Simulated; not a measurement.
# WSr2O6Co, r2SCAN: a self-consistent calculation at fixed positions

Program: an electronic-structure code (development build), plane waves with its own PAW datasets. The cell is strained, with displaced atoms. It was generated, and needn't be a real material.

## Input

Lengths are in Å, energies in eV and positions fractional. Keys for the starting density, mixing and convergence are left out.

```yaml
crystal:
  lattice:
    - [0.059515, 4.139801, 3.984763]
    - [4.085327, 0.03136, 4.012919]
    - [4.068264, 4.150894, 0.048422]
  atoms:
    - { symbol: W, position: [0.002045, 0.994083, 0.998226] }
    - { symbol: Sr, position: [0.272887, 0.221217, 0.23907] }
    - { symbol: Sr, position: [0.731669, 0.738901, 0.763479] }
    - { symbol: O, position: [0.75116, 0.270032, 0.247166] }
    - { symbol: O, position: [0.236148, 0.739485, 0.247458] }
    - { symbol: O, position: [0.255563, 0.714944, 0.777556] }
    - { symbol: O, position: [0.762787, 0.262991, 0.700731] }
    - { symbol: O, position: [0.268177, 0.235255, 0.749186] }
    - { symbol: O, position: [0.779651, 0.716785, 0.242751] }
    - { symbol: Co, position: [0.470997, 0.533712, 0.490332] }
kpoints:
  mp_grid: { grid: [4, 4, 4], shift: [0.0, 0.0, 0.0] }
magnetization:
  spin_polarized: false
scf:
  occupations: { method: fermi_dirac, width: 0.0215 }
  lower_state_search: "off"
hamiltonian:
  pseudopotentials: { kind: paw }
  xc: r2scan
basis:
  ecutwfc: 500
```

## Result

- Free energy: -26057.4152 eV per cell, -2605.7415 eV per atom (its zero depends on the PAW datasets)
- Energy extrapolated to zero smearing: -26057.4094 eV per cell
- Valence electrons: 87
- k-points at the start of the run: 36
- Spin: not polarised

Electrons near each atom are the smooth valence density's integral over a sphere (radii in Å: W 1.40, Sr 1.40, O 0.95, Co 1.39). The spheres may overlap, only waves up to 11 Å⁻¹ are summed, and the values aren't ionic charges.

| Atom | Electrons |
|---|---|
| W 1 | 12.54 |
| Sr 2 | 7.98 |
| Sr 3 | 7.97 |
| O 4 | 5.64 |
| O 5 | 5.72 |
| O 6 | 5.72 |
| O 7 | 5.61 |
| O 8 | 5.69 |
| O 9 | 5.70 |
| Co 10 | 17.03 |

Long-wave Fourier components of the smooth valence density, as the integral over the cell of the density times exp(-iG·r), in electrons:

| h k l | d, Å | Re | Im |
|---|---|---|---|
| 1 1 1 | 4.729 | -5.55 | -0.05 |
| 0 1 0 | 4.682 | -6.72 | 3.31 |
| 0 0 1 | 4.653 | -3.75 | -1.08 |
| 1 0 0 | 4.637 | -4.88 | -2.75 |
| 1 0 1 | 4.130 | 21.0 | -0.41 |
| 0 1 1 | 4.046 | 21.0 | 0.64 |
| 1 1 0 | 3.974 | 21.2 | -1.34 |
| 1 1 2 | 2.905 | 19.5 | 1.10 |
| 1 -1 0 | 2.875 | 17.4 | 1.09 |
| 2 1 1 | 2.870 | 18.7 | 2.57 |
| 1 2 1 | 2.863 | 18.7 | 0.07 |
| 0 1 -1 | 2.857 | 18.3 | -0.54 |
| 1 0 -1 | 2.809 | 18.1 | 0.96 |
| 2 1 2 | 2.492 | -5.04 | -2.80 |

This state isn't known to be the ground state. Spin polarisation was switched off, and a magnetic state may lie much lower.
